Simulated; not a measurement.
# SrFeO2, a composed functional: a self-consistent calculation at fixed positions

Program: an electronic-structure code (development build), plane waves with its own PAW datasets. The cell matches entry 4124111 of the Crystallography Open Database, at 1.027 times its volume per atom.

## Input

Lengths are in Å, energies in eV and positions fractional. Keys for the starting density, mixing and convergence are left out.

```yaml
crystal:
  lattice:
    - [4.026116, 0.0, 0.0]
    - [0.0, 4.026116, 0.0]
    - [0.0, 0.0, 3.505322]
  atoms:
    - { symbol: Sr, position: [0.5, 0.5, 0.5] }
    - { symbol: Fe, position: [0.0, 0.0, 0.0], spin: 4.0 }
    - { symbol: O, position: [0.5, 0.0, 0.0] }
    - { symbol: O, position: [0.0, 0.5, 0.0] }
kpoints:
  mp_grid: { grid: [5, 5, 5], shift: [0, 0, 0] }
magnetization:
  spin_polarized: true
scf:
  occupations: { method: cold, width: 0.0453 }
hamiltonian:
  pseudopotentials: { kind: paw }
  xc:
    exchange: pbe
    correlation: pbe
    exx: { coeff: 0.216, omega: 0.114 }
basis:
  ecutwfc: 420
```

## Result

- Free energy: -9163.6673 eV per cell, -2290.9168 eV per atom (its zero depends on the PAW datasets)
- Energy extrapolated to zero smearing: -9163.6673 eV per cell
- Valence electrons: 38
- k-points at the start of the run: 18
- Spin: collinear
- Total spin moment of the cell: about 4.0 μB

Electrons near each atom are the smooth valence density's integral over a sphere (radii in Å: Sr 1.40, Fe 1.40, O 0.95). The spheres may overlap, only waves up to 11 Å⁻¹ are summed, and the values aren't ionic charges. The spin moments are the program's own, from other spheres that don't overlap.

| Atom | Electrons | Spin moment, μB |
|---|---|---|
| Sr 1 | 8.08 | -0.01 |
| Fe 2 | 15.59 | 3.44 |
| O 3 | 5.72 | 0.16 |
| O 4 | 5.72 | 0.16 |

Long-wave Fourier components of the smooth valence density, as its integral over the cell times exp(-iG·r), in electrons:

| h k l | d, Å | Re | Im |
|---|---|---|---|
| 0 1 0 | 4.026 | 6.63 | 0.00 |
| 1 0 0 | 4.026 | 6.63 | 0.00 |
| 0 0 1 | 3.505 | 16.6 | 0.00 |
| 1 1 0 | 2.847 | 6.53 | 0.00 |
| 1 -1 0 | 2.847 | 6.53 | 0.00 |
| 0 1 1 | 2.644 | 14.4 | 0.00 |
| 0 1 -1 | 2.644 | 14.4 | 0.00 |
| 1 0 1 | 2.644 | 14.4 | 0.00 |
| 1 0 -1 | 2.644 | 14.4 | 0.00 |
| 1 1 1 | 2.210 | -0.63 | 0.00 |
| 1 1 -1 | 2.210 | -0.63 | 0.00 |
| 1 -1 1 | 2.210 | -0.63 | 0.00 |
| 1 -1 -1 | 2.210 | -0.63 | 0.00 |
| 0 2 0 | 2.013 | 17.1 | 0.00 |

This state isn't known to be the ground state.
